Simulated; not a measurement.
# AgMgAs, r2SCAN: a self-consistent calculation at fixed positions

Program: an electronic-structure code (development build), plane waves with its own PAW datasets. The cell is strained, with displaced atoms. It was generated, and needn't be a real material.

## Input

Lengths are in Å, energies in eV and positions fractional. Keys for the starting density, mixing and convergence are left out.

```yaml
crystal:
  lattice:
    - [0.003888, 3.149352, 3.083775]
    - [3.158679, -0.010746, 3.098409]
    - [3.162331, 3.167638, -0.014398]
  atoms:
    - { symbol: Ag, position: [0.286543, 0.22409, 0.243148] }
    - { symbol: Mg, position: [0.970036, 0.02179, 0.027201] }
    - { symbol: As, position: [0.477388, 0.534685, 0.477523] }
kpoints:
  mp_grid: { grid: [5, 5, 5], shift: [0.5, 0.0, 0.5] }
magnetization:
  spin_polarized: false
scf:
  occupations: { method: gaussian, width: 0.1727 }
  lower_state_search: "off"
hamiltonian:
  pseudopotentials: { kind: paw }
  xc: r2scan
basis:
  ecutwfc: 500
```

## Result

- Free energy: -14395.4916 eV per cell, -4798.4972 eV per atom (its zero depends on the PAW datasets)
- Energy extrapolated to zero smearing: -14395.4904 eV per cell
- Valence electrons: 44
- k-points at the start of the run: 63
- Spin: not polarised

Electrons near each atom are the smooth valence density's integral over a sphere (radii in Å: Ag 1.40, Mg 1.40, As 1.40). The spheres may overlap, only waves up to 11 Å⁻¹ are summed, and the values aren't ionic charges.

| Atom | Electrons |
|---|---|
| Ag 1 | 18.28 |
| Mg 2 | 8.89 |
| As 3 | 14.09 |

Long-wave Fourier components of the smooth valence density, as the integral over the cell of the density times exp(-iG·r), in electrons:

| h k l | d, Å | Re | Im |
|---|---|---|---|
| 0 0 1 | 3.639 | -3.07 | -17.1 |
| 0 1 0 | 3.634 | -1.19 | -12.6 |
| 1 1 1 | 3.617 | -3.38 | 12.5 |
| 1 0 0 | 3.611 | -6.95 | -14.0 |
| 1 0 1 | 3.164 | 4.32 | 5.48 |
| 0 1 1 | 3.159 | 4.41 | -5.69 |
| 1 1 0 | 3.098 | 4.47 | 0.47 |
| 1 1 2 | 2.238 | 23.2 | 0.03 |
| 1 -1 0 | 2.233 | 22.0 | 1.04 |
| 0 1 -1 | 2.224 | 23.0 | -1.39 |
| 1 2 1 | 2.212 | 23.0 | -1.41 |
| 1 0 -1 | 2.212 | 22.6 | -0.40 |
| 2 1 1 | 2.203 | 22.8 | -0.36 |
| 1 0 2 | 1.910 | 0.52 | 4.03 |

This state isn't known to be the ground state.
